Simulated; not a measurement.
# BeN, a composed functional: a self-consistent calculation at fixed positions

Program: an electronic-structure code (development build), plane waves with its own PAW datasets. The cell is a known structure type with other elements put in, then strained and with its atoms displaced. It was generated, and needn't be a real material.

## Input

Lengths are in Å, energies in eV and positions fractional. Keys for the starting density, mixing and convergence are left out.

```yaml
crystal:
  lattice:
    - [0.000344, 1.880093, 1.878215]
    - [1.868164, 0.027368, 1.851191]
    - [1.883396, 1.868301, 0.012137]
  atoms:
    - { symbol: Be, position: [0.975754, 0.024827, 0.985781] }
    - { symbol: "N", position: [0.545709, 0.479474, 0.477308] }
kpoints:
  mp_grid: { grid: [8, 8, 8], shift: [0.5, 0.0, 0.5] }
magnetization:
  spin_polarized: false
scf:
  occupations: { method: fermi_dirac }
  lower_state_search: "off"
hamiltonian:
  pseudopotentials: { kind: paw }
  xc: { exchange: r2scan, correlation: pbe }
basis:
  ecutwfc: 500
```

## Result

- Free energy: -478.1758 eV per cell, -239.0879 eV per atom (its zero depends on the PAW datasets)
- Energy extrapolated to zero smearing: -478.1629 eV per cell
- Valence electrons: 7
- k-points at the start of the run: 256
- Spin: not polarised

Electrons near each atom are the smooth valence density's integral over a sphere (radii in Å: Be 1.31, N 1.02). The spheres may overlap, only waves up to 11 Å⁻¹ are summed, and the values aren't ionic charges.

| Atom | Electrons |
|---|---|
| Be 1 | 3.35 |
| N 2 | 4.96 |

Long-wave Fourier components of the smooth valence density, as its integral over the cell times exp(-iG·r), in electrons:

| h k l | d, Å | Re | Im |
|---|---|---|---|
| 1 1 1 | 2.169 | -2.24 | 0.06 |
| 1 0 0 | 2.168 | -2.15 | 0.74 |
| 0 0 1 | 2.150 | -2.19 | -0.33 |
| 0 1 0 | 2.127 | -2.18 | -0.35 |
| 0 1 1 | 1.875 | 1.77 | 0.47 |
| 1 0 1 | 1.860 | 1.77 | -0.24 |
| 1 1 0 | 1.858 | 1.78 | -0.28 |
| 2 1 1 | 1.329 | 0.56 | -0.21 |
| 1 1 2 | 1.326 | 0.57 | 0.07 |
| 1 0 -1 | 1.325 | 0.53 | -0.28 |
| 1 -1 0 | 1.315 | 0.53 | -0.28 |
| 1 2 1 | 1.315 | 0.57 | 0.08 |
| 0 1 -1 | 1.301 | 0.56 | 0.01 |
| 0 1 2 | 1.132 | -0.33 | -0.12 |

This state isn't known to be the ground state.
